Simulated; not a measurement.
# RhCe2In8, PBE: a self-consistent calculation at fixed positions

Program: an electronic-structure code (development build), plane waves with its own PAW datasets. The cell is strained, with displaced atoms. It was generated, and needn't be a real material.

## Input

Lengths are in Å, energies in eV and positions fractional. Keys for the starting density, mixing and convergence are left out.

```yaml
crystal:
  lattice:
    - [4.949547, 0.09038, 0.069205]
    - [0.09038, 4.4587, -0.075281]
    - [0.181606, -0.197549, 12.334664]
  atoms:
    - { symbol: Rh, position: [0.955361, 0.037483, 0.983001] }
    - { symbol: Ce, position: [0.99787, 0.002238, 0.322352] }
    - { symbol: Ce, position: [0.99553, 0.068308, 0.708045] }
    - { symbol: In, position: [0.510477, 0.967172, 0.494257] }
    - { symbol: In, position: [0.974022, 0.483439, 0.50326] }
    - { symbol: In, position: [0.486482, 0.970371, 0.117498] }
    - { symbol: In, position: [0.974646, 0.470298, 0.128507] }
    - { symbol: In, position: [0.532615, 0.992649, 0.870101] }
    - { symbol: In, position: [0.970185, 0.501118, 0.859932] }
    - { symbol: In, position: [0.521053, 0.497903, 0.284969] }
    - { symbol: In, position: [0.485675, 0.511179, 0.722882] }
kpoints:
  mp_grid: { grid: [4, 4, 2], shift: [0.5, 0.0, 0.5] }
magnetization:
  spin_polarized: false
scf:
  occupations: { method: fermi_dirac }
  lower_state_search: "off"
hamiltonian:
  pseudopotentials: { kind: paw }
  xc: pbe
basis:
  ecutwfc: 420
```

## Result

- Free energy: -64338.7944 eV per cell, -5848.9813 eV per atom (its zero depends on the PAW datasets)
- Energy extrapolated to zero smearing: -64338.5533 eV per cell
- Valence electrons: 145
- k-points at the start of the run: 16
- Spin: not polarised

Electrons near each atom are the smooth valence density's integral over a sphere (radii in Å: Rh 1.40, Ce 1.40, In 1.40). The spheres may overlap, only waves up to 11 Å⁻¹ are summed, and the values aren't ionic charges.

| Atom | Electrons |
|---|---|
| Rh 1 | 16.29 |
| Ce 2 | 9.38 |
| Ce 3 | 9.49 |
| In 4 | 11.41 |
| In 5 | 11.48 |
| In 6 | 11.43 |
| In 7 | 11.52 |
| In 8 | 11.64 |
| In 9 | 11.75 |
| In 10 | 11.51 |
| In 11 | 11.58 |

Long-wave Fourier components of the smooth valence density, as its integral over the cell times exp(-iG·r), in electrons:

| h k l | d, Å | Re | Im |
|---|---|---|---|
| 0 0 1 | 12.326 | 13.1 | 3.75 |
| 0 0 2 | 6.163 | 0.49 | 7.13 |
| 1 0 0 | 4.945 | 9.36 | 11.9 |
| 1 0 1 | 4.637 | 10.2 | 6.82 |
| 1 0 -1 | 4.543 | 11.6 | 1.93 |
| 0 1 0 | 4.455 | 7.70 | -4.44 |
| 0 1 -1 | 4.235 | 11.0 | -3.64 |
| 0 1 1 | 4.145 | 14.9 | -2.21 |
| 0 0 3 | 4.109 | -12.5 | -3.78 |
| 1 0 2 | 3.914 | 12.4 | 7.13 |
| 1 0 -2 | 3.802 | 21.0 | 1.84 |
| 0 1 -2 | 3.669 | 22.7 | -4.95 |
| 0 1 2 | 3.554 | 20.6 | 4.79 |
| 1 1 0 | 3.376 | -9.72 | -11.0 |

This state isn't known to be the ground state.
